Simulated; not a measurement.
# Cl6Zr2H6, r2SCAN: a self-consistent calculation at fixed positions

Program: an electronic-structure code (development build), plane waves with its own PAW datasets. The cell is a known structure type with other elements put in, then strained and with its atoms displaced. It was generated, and needn't be a real material.

## Input

Lengths are in Å, energies in eV and positions fractional. Keys for the starting density, mixing and convergence are left out.

```yaml
crystal:
  lattice:
    - [7.841306, -0.084565, 0.177023]
    - [-3.993889, 6.526105, -0.255938]
    - [0.101028, -0.110332, 4.235602]
  atoms:
    - { symbol: Cl, position: [0.400294, 0.297323, 0.266965] }
    - { symbol: Cl, position: [0.09775, 0.414402, 0.775894] }
    - { symbol: Cl, position: [0.680929, 0.085982, 0.243405] }
    - { symbol: Cl, position: [0.618576, 0.698397, 0.784107] }
    - { symbol: Cl, position: [0.917297, 0.61187, 0.225753] }
    - { symbol: Cl, position: [0.294533, 0.908292, 0.764947] }
    - { symbol: Zr, position: [0.329283, 0.673232, 0.25673] }
    - { symbol: Zr, position: [0.666146, 0.346086, 0.744446] }
    - { symbol: H, position: [0.288198, 0.158645, 0.234126] }
    - { symbol: H, position: [0.127867, 0.260628, 0.767884] }
    - { symbol: H, position: [0.852048, 0.126569, 0.239837] }
    - { symbol: H, position: [0.730451, 0.870669, 0.7482] }
    - { symbol: H, position: [0.871603, 0.722937, 0.240755] }
    - { symbol: H, position: [0.1207, 0.846865, 0.734423] }
kpoints:
  mp_grid: { grid: [3, 3, 4], shift: [0.5, 0.0, 0.5] }
magnetization:
  spin_polarized: false
scf:
  occupations: { method: fermi_dirac }
  lower_state_search: "off"
hamiltonian:
  pseudopotentials: { kind: paw }
  xc: r2scan
basis:
  ecutwfc: 500
```

## Result

- Free energy: -14975.0999 eV per cell, -1069.6500 eV per atom (its zero depends on the PAW datasets)
- Energy extrapolated to zero smearing: -14974.8935 eV per cell
- Valence electrons: 72
- k-points at the start of the run: 18
- Spin: not polarised

Electrons near each atom are the smooth valence density's integral over a sphere (radii in Å: Cl 1.28, Zr 1.40, H 0.66). The spheres may overlap, only waves up to 11 Å⁻¹ are summed, and the values aren't ionic charges.

| Atom | Electrons |
|---|---|
| Cl 1 | 6.71 |
| Cl 2 | 6.44 |
| Cl 3 | 6.52 |
| Cl 4 | 6.56 |
| Cl 5 | 6.63 |
| Cl 6 | 6.54 |
| Zr 7 | 10.02 |
| Zr 8 | 10.03 |
| H 9 | 1.34 |
| H 10 | 0.75 |
| H 11 | 0.89 |
| H 12 | 0.98 |
| H 13 | 1.10 |
| H 14 | 0.91 |

Long-wave Fourier components of the smooth valence density, as its integral over the cell times exp(-iG·r), in electrons:

| h k l | d, Å | Re | Im |
|---|---|---|---|
| 1 -1 0 | 6.764 | -11.9 | -2.21 |
| 1 0 0 | 6.644 | -11.1 | -0.35 |
| 0 1 0 | 6.476 | -11.5 | 1.48 |
| 0 0 1 | 4.228 | 2.25 | 0.06 |
| 2 -1 0 | 3.917 | 4.36 | 2.06 |
| 1 -2 0 | 3.814 | 5.27 | 1.75 |
| 1 1 0 | 3.749 | 3.53 | 1.10 |
| 1 -1 1 | 3.697 | 4.62 | 2.03 |
| 0 1 -1 | 3.626 | -4.46 | 2.55 |
| 1 0 1 | 3.587 | -3.77 | 1.41 |
| 1 0 -1 | 3.547 | 5.63 | -0.28 |
| 1 -1 -1 | 3.483 | -4.65 | -0.69 |
| 0 1 1 | 3.460 | 3.34 | -0.05 |
| 2 -2 0 | 3.382 | -9.02 | -1.65 |

This state isn't known to be the ground state.
